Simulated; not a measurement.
# Pd2LaAl3, PBE: a self-consistent calculation at fixed positions

Program: an electronic-structure code (development build), plane waves with its own PAW datasets. The cell is strained, with displaced atoms. It was generated, and needn't be a real material.

## Input

Lengths are in Å, energies in eV and positions fractional. Keys for the starting density, mixing and convergence are left out.

```yaml
crystal:
  lattice:
    - [5.536186, 0.001479, -0.011978]
    - [-2.766812, 4.97176, -0.060529]
    - [-0.009192, -0.058939, 4.227389]
  atoms:
    - { symbol: Pd, position: [0.315555, 0.661701, 0.013269] }
    - { symbol: Pd, position: [0.645174, 0.325543, 0.989382] }
    - { symbol: La, position: [0.982496, 0.98767, 0.984593] }
    - { symbol: Al, position: [0.503983, 0.988727, 0.484992] }
    - { symbol: Al, position: [0.492729, 0.491763, 0.519537] }
    - { symbol: Al, position: [0.009974, 0.519739, 0.470406] }
kpoints:
  mp_grid: { grid: [4, 4, 4], shift: [0.0, 0.5, 0.0] }
magnetization:
  spin_polarized: false
scf:
  occupations: { method: fermi_dirac, width: 0.0122 }
  lower_state_search: "off"
hamiltonian:
  pseudopotentials: { kind: paw }
  xc: pbe
basis:
  ecutwfc: 420
```

## Result

- Free energy: -21813.0180 eV per cell, -3635.5030 eV per atom (its zero depends on the PAW datasets)
- Energy extrapolated to zero smearing: -21813.0165 eV per cell
- Valence electrons: 56
- k-points at the start of the run: 32
- Spin: not polarised

Electrons near each atom are the smooth valence density's integral over a sphere (radii in Å: Pd 1.40, La 1.40, Al 1.40). The spheres may overlap, only waves up to 11 Å⁻¹ are summed, and the values aren't ionic charges.

| Atom | Electrons |
|---|---|
| Pd 1 | 17.44 |
| Pd 2 | 17.38 |
| La 3 | 8.18 |
| Al 4 | 2.16 |
| Al 5 | 2.18 |
| Al 6 | 2.20 |

Long-wave Fourier components of the smooth valence density, as the integral over the cell of the density times exp(-iG·r), in electrons:

| h k l | d, Å | Re | Im |
|---|---|---|---|
| 0 1 0 | 4.971 | -9.40 | 0.22 |
| 1 0 0 | 4.838 | -9.84 | -1.24 |
| 1 -1 0 | 4.836 | -9.48 | -0.97 |
| 0 0 1 | 4.226 | 31.0 | 0.15 |
| 0 1 -1 | 3.264 | -8.61 | -0.85 |
| 1 0 -1 | 3.210 | -5.67 | -1.17 |
| 1 -1 1 | 3.197 | -5.49 | 0.03 |
| 0 1 1 | 3.177 | -5.40 | 0.30 |
| 1 -1 -1 | 3.167 | -8.66 | -1.85 |
| 1 0 1 | 3.156 | -8.98 | -0.81 |
| 1 1 0 | 2.844 | 25.1 | 4.40 |
| 1 -2 0 | 2.843 | 25.4 | 0.98 |
| 2 -1 0 | 2.768 | 24.3 | 4.93 |
| 0 2 0 | 2.486 | -7.03 | -0.39 |

This state isn't known to be the ground state.
